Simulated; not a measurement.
# F6CdTi, HSE06: a self-consistent calculation at fixed positions

Program: an electronic-structure code (development build), plane waves with its own PAW datasets. The cell is strained, with displaced atoms. It was generated, and needn't be a real material.

## Input

Lengths are in Å, energies in eV and positions fractional. Keys for the starting density, mixing and convergence are left out.

```yaml
crystal:
  lattice:
    - [5.351756, -0.010803, -0.028152]
    - [-2.685234, 4.61183, 0.01298]
    - [-2.703839, 1.539761, 4.688637]
  atoms:
    - { symbol: F, position: [0.385152, 0.961554, 0.208072] }
    - { symbol: F, position: [0.045042, 0.21936, 0.20588] }
    - { symbol: F, position: [0.793579, 0.618521, 0.214949] }
    - { symbol: F, position: [0.613066, 0.044609, 0.786311] }
    - { symbol: F, position: [0.95382, 0.786859, 0.775915] }
    - { symbol: F, position: [0.210214, 0.389151, 0.777152] }
    - { symbol: Cd, position: [0.993939, 0.00256, 0.996658] }
    - { symbol: Ti, position: [0.503221, 0.504074, 0.501038] }
kpoints:
  mp_grid: { grid: [3, 3, 2], shift: [0, 0, 0] }
magnetization:
  spin_polarized: false
scf:
  occupations: { method: fermi_dirac }
hamiltonian:
  pseudopotentials: { kind: paw }
  xc: hse06
basis:
  ecutwfc: 420
```

## Result

The hybrid ran on the mesh above. Its free energy and density were then corrected to a 4×4×4 mesh, by adding the change that a PBE run showed between the two meshes.

- Free energy: -15600.9268 eV per cell, -1950.1158 eV per atom (its zero depends on the PAW datasets)
- Valence electrons: 74
- k-points at the start of the run: 10
- Spin: not polarised

Electrons near each atom are the smooth valence density's integral over a sphere (radii in Å: F 0.96, Cd 1.40, Ti 1.40). The spheres may overlap, only waves up to 11 Å⁻¹ are summed, and the values aren't ionic charges.

| Atom | Electrons |
|---|---|
| F 1 | 6.73 |
| F 2 | 6.76 |
| F 3 | 6.75 |
| F 4 | 6.75 |
| F 5 | 6.72 |
| F 6 | 6.73 |
| Cd 7 | 20.37 |
| Ti 8 | 9.80 |

Long-wave Fourier components of the smooth valence density, as the integral over the cell of the density times exp(-iG·r), in electrons:

| h k l | d, Å | Re | Im |
|---|---|---|---|
| 0 0 1 | 4.675 | 16.0 | 0.67 |
| 1 -1 -1 | 4.413 | 12.9 | 0.61 |
| 0 1 0 | 4.377 | 12.9 | -0.10 |
| 1 0 0 | 4.375 | 13.4 | 0.73 |
| 1 0 -1 | 3.874 | 23.8 | 0.17 |
| 1 -1 0 | 3.851 | 23.5 | 0.80 |
| 0 1 1 | 3.849 | 24.2 | -0.62 |
| 1 -1 -2 | 2.808 | 20.8 | 0.98 |
| 0 1 -1 | 2.791 | 21.3 | -0.99 |
| 1 0 1 | 2.780 | 20.4 | 0.45 |
| 2 -1 -1 | 2.676 | 5.01 | 0.90 |
| 1 -2 -1 | 2.668 | 4.26 | 0.88 |
| 1 1 0 | 2.659 | 3.65 | 0.37 |
| 1 0 -2 | 2.408 | 1.94 | 0.86 |

This state isn't known to be the ground state.
